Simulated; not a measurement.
# Ca2Pd4O6, BLYP: a self-consistent calculation at fixed positions

Program: an electronic-structure code (development build), plane waves with its own PAW datasets. The cell is a known structure type with other elements put in, then strained and with its atoms displaced. It was generated, and needn't be a real material.

## Input

Lengths are in Å, energies in eV and positions fractional. Keys for the starting density, mixing and convergence are left out.

```yaml
crystal:
  lattice:
    - [9.586611, -0.006715, 0.025314]
    - [-0.002802, 4.008788, -0.004695]
    - [0.008918, -0.003964, 3.389126]
  atoms:
    - { symbol: Ca, position: [0.254461, 0.272372, 0.342179] }
    - { symbol: Ca, position: [0.742002, 0.744793, 0.623239] }
    - { symbol: Pd, position: [0.089828, 0.771864, 0.853632] }
    - { symbol: Pd, position: [0.417061, 0.741033, 0.895893] }
    - { symbol: Pd, position: [0.567511, 0.254065, 0.160268] }
    - { symbol: Pd, position: [0.913993, 0.265954, 0.121091] }
    - { symbol: O, position: [0.078325, 0.234799, 0.86746] }
    - { symbol: O, position: [0.415851, 0.26329, 0.850385] }
    - { symbol: O, position: [0.57825, 0.714149, 0.110286] }
    - { symbol: O, position: [0.922973, 0.722433, 0.106178] }
    - { symbol: O, position: [0.254365, 0.744341, 0.595369] }
    - { symbol: O, position: [0.737983, 0.22742, 0.402751] }
kpoints:
  mp_grid: { grid: [2, 5, 5], shift: [0.0, 0.5, 0.5] }
magnetization:
  spin_polarized: false
scf:
  occupations: { method: fermi_dirac }
  lower_state_search: "off"
hamiltonian:
  pseudopotentials: { kind: paw }
  xc: blyp
total_charge: 1
basis:
  ecutwfc: 420
```

## Result

- Free energy: -35018.9369 eV per cell, -2918.2447 eV per atom (its zero depends on the PAW datasets)
- Energy extrapolated to zero smearing: -35018.8230 eV per cell
- Valence electrons: 127
- k-points at the start of the run: 26
- Spin: not polarised

Electrons near each atom are the smooth valence density's integral over a sphere (radii in Å: Ca 1.40, Pd 1.40, O 0.95). The spheres may overlap, only waves up to 11 Å⁻¹ are summed, and the values aren't ionic charges.

| Atom | Electrons |
|---|---|
| Ca 1 | 8.93 |
| Ca 2 | 8.89 |
| Pd 3 | 18.41 |
| Pd 4 | 18.58 |
| Pd 5 | 18.45 |
| Pd 6 | 18.24 |
| O 7 | 5.89 |
| O 8 | 5.90 |
| O 9 | 5.99 |
| O 10 | 5.88 |
| O 11 | 5.92 |
| O 12 | 5.86 |

Long-wave Fourier components of the smooth valence density, as its integral over the cell times exp(-iG·r), in electrons:

| h k l | d, Å | Re | Im |
|---|---|---|---|
| 1 0 0 | 9.586 | -2.50 | -2.07 |
| 2 0 0 | 4.793 | 16.3 | 0.69 |
| 0 1 0 | 4.009 | -3.24 | -0.17 |
| 1 -1 0 | 3.700 | -10.9 | -1.24 |
| 1 1 0 | 3.697 | 15.6 | -0.30 |
| 0 0 1 | 3.389 | 30.8 | -1.18 |
| 1 0 1 | 3.201 | 20.1 | 1.83 |
| 3 0 0 | 3.196 | -2.27 | -0.35 |
| 1 0 -1 | 3.190 | -18.7 | -5.76 |
| 2 -1 0 | 3.077 | -2.91 | -1.25 |
| 2 1 0 | 3.073 | 1.25 | -5.73 |
| 2 0 1 | 2.774 | 35.9 | 3.04 |
| 2 0 -1 | 2.760 | 32.8 | 5.73 |
| 0 1 -1 | 2.591 | 29.1 | -1.16 |

This state isn't known to be the ground state.
